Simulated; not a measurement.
# Re2Fe2O8, r2SCAN: a self-consistent calculation at fixed positions

Program: an electronic-structure code (development build), plane waves with its own PAW datasets. The cell is a known structure type with other elements put in, at an estimated volume. It was generated, and needn't be a real material.

## Input

Lengths are in Å, energies in eV and positions fractional. Keys for the starting density, mixing and convergence are left out.

```yaml
crystal:
  lattice:
    - [4.805207, 0.0, 0.0]
    - [0.0, 5.635326, 0.0]
    - [-0.244963, 0.0, 5.077577]
  atoms:
    - { symbol: Re, position: [0.0, 0.16966, 0.25], spin: 2.0 }
    - { symbol: Re, position: [0.0, 0.83034, 0.75], spin: 2.0 }
    - { symbol: Fe, position: [0.5, 0.6811, 0.25], spin: 4.0 }
    - { symbol: Fe, position: [0.5, 0.3189, 0.75], spin: 4.0 }
    - { symbol: O, position: [0.2078, 0.1056, 0.9375] }
    - { symbol: O, position: [0.7922, 0.1056, 0.5625] }
    - { symbol: O, position: [0.7922, 0.8944, 0.0625] }
    - { symbol: O, position: [0.2078, 0.8944, 0.4375] }
    - { symbol: O, position: [0.2595, 0.3712, 0.3881] }
    - { symbol: O, position: [0.7405, 0.3712, 0.1119] }
    - { symbol: O, position: [0.7405, 0.6288, 0.6119] }
    - { symbol: O, position: [0.2595, 0.6288, 0.8881] }
kpoints:
  mp_grid: { grid: [4, 3, 4], shift: [0.0, 0.5, 0.0] }
magnetization:
  spin_polarized: true
scf:
  occupations: { method: fermi_dirac }
hamiltonian:
  pseudopotentials: { kind: paw }
  xc: r2scan
basis:
  ecutwfc: 500
```

## Result

- Free energy: -35280.4697 eV per cell, -2940.0391 eV per atom (its zero depends on the PAW datasets)
- Energy extrapolated to zero smearing: -35280.3882 eV per cell
- Valence electrons: 110
- k-points at the start of the run: 20
- Spin: collinear
- Total spin moment of the cell: about 6.0 μB

Electrons near each atom are the smooth valence density's integral over a sphere (radii in Å: Re 1.40, Fe 1.40, O 0.95). The spheres may overlap, only waves up to 11 Å⁻¹ are summed, and the values aren't ionic charges. The spin moments are the program's own, from other spheres that don't overlap.

| Atom | Electrons | Spin moment, μB |
|---|---|---|
| Re 1 | 14.69 | -0.50 |
| Re 2 | 14.69 | -0.50 |
| Fe 3 | 15.11 | 3.60 |
| Fe 4 | 15.11 | 3.60 |
| O 5 | 5.79 | 0.05 |
| O 6 | 5.79 | 0.05 |
| O 7 | 5.79 | 0.05 |
| O 8 | 5.79 | 0.05 |
| O 9 | 5.78 | 0.04 |
| O 10 | 5.78 | 0.04 |
| O 11 | 5.78 | 0.04 |
| O 12 | 5.78 | 0.04 |

Long-wave Fourier components of the smooth valence density, as its integral over the cell times exp(-iG·r), in electrons:

| h k l | d, Å | Re | Im |
|---|---|---|---|
| 0 1 0 | 5.635 | 2.06 | 0.00 |
| 1 0 0 | 4.800 | -0.13 | 0.00 |
| 0 1 1 | 3.772 | 0.97 | 0.00 |
| 0 1 -1 | 3.772 | -0.97 | 0.00 |
| 1 1 0 | 3.654 | 24.4 | 0.00 |
| 1 -1 0 | 3.654 | 24.4 | 0.00 |
| 1 1 -1 | 3.019 | 32.9 | 0.00 |
| 1 -1 -1 | 3.019 | -32.9 | 0.00 |
| 1 1 1 | 2.916 | -32.0 | 0.00 |
| 1 -1 1 | 2.916 | 32.0 | 0.00 |
| 0 2 0 | 2.818 | -18.8 | 0.00 |
| 0 0 2 | 2.539 | -19.7 | 0.00 |
| 0 2 1 | 2.464 | -10.3 | 0.00 |
| 0 2 -1 | 2.464 | 10.3 | 0.00 |

This state isn't known to be the ground state.
